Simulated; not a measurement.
# Si2Te4, r2SCAN: a self-consistent calculation at fixed positions

Program: an electronic-structure code (development build), plane waves with its own PAW datasets. The cell is a known structure type with other elements put in, at an estimated volume, with no exact symmetry. It was generated, and needn't be a real material.

## Input

Lengths are in Å, energies in eV and positions fractional. Keys for the starting density, mixing and convergence are left out.

```yaml
crystal:
  lattice:
    - [-3.67690319, 3.63667075, 3.11572392]
    - [3.65555901, -3.64055573, 3.09523173]
    - [3.66029093, 3.62394348, -3.12028403]
  atoms:
    - { symbol: Si, position: [0.223921, 0.218853, 0.008416] }
    - { symbol: Si, position: [0.732974, 0.785338, 0.021312] }
    - { symbol: Te, position: [0.633492, 0.151102, 0.786482] }
    - { symbol: Te, position: [0.112613, 0.291471, 0.451277] }
    - { symbol: Te, position: [0.365955, 0.889358, 0.204668] }
    - { symbol: Te, position: [0.832737, 0.657814, 0.514989] }
kpoints:
  mp_grid: { grid: [4, 4, 4], shift: [0.5, 0.0, 0.0] }
magnetization:
  spin_polarized: false
scf:
  occupations: { method: fermi_dirac, width: 0.0571 }
  lower_state_search: "off"
hamiltonian:
  pseudopotentials: { kind: paw }
  xc: r2scan
basis:
  ecutwfc: 500
```

## Result

- Free energy: -29253.9139 eV per cell, -4875.6523 eV per atom (its zero depends on the PAW datasets)
- Energy extrapolated to zero smearing: -29253.8910 eV per cell
- Valence electrons: 72
- k-points at the start of the run: 32
- Spin: not polarised

Electrons near each atom are the smooth valence density's integral over a sphere (radii in Å: Si 1.40, Te 1.40). The spheres may overlap, only waves up to 11 Å⁻¹ are summed, and the values aren't ionic charges.

| Atom | Electrons |
|---|---|
| Si 1 | 2.80 |
| Si 2 | 2.84 |
| Te 3 | 13.95 |
| Te 4 | 14.00 |
| Te 5 | 13.97 |
| Te 6 | 13.94 |

Long-wave Fourier components of the smooth valence density, as its integral over the cell times exp(-iG·r), in electrons:

| h k l | d, Å | Re | Im |
|---|---|---|---|
| 1 -1 0 | 5.165 | -9.36 | -2.48 |
| 0 0 1 | 5.142 | -13.7 | -2.94 |
| 1 0 -1 | 4.751 | 1.94 | -1.13 |
| 0 1 -1 | 4.723 | 2.03 | 2.88 |
| 0 1 0 | 4.719 | 7.71 | -3.78 |
| 1 0 0 | 4.717 | -0.82 | 2.74 |
| 1 -1 -1 | 3.658 | -15.5 | 1.48 |
| 1 -1 1 | 3.630 | -8.25 | -1.40 |
| 1 1 -1 | 3.105 | 35.3 | 0.95 |
| 2 -1 -1 | 2.902 | -28.7 | -2.57 |
| 1 0 -2 | 2.895 | 22.3 | -1.19 |
| 1 -2 0 | 2.889 | -29.4 | -0.38 |
| 2 -1 0 | 2.887 | 28.7 | 4.72 |
| 1 -2 1 | 2.883 | 27.4 | 1.92 |

This state isn't known to be the ground state.
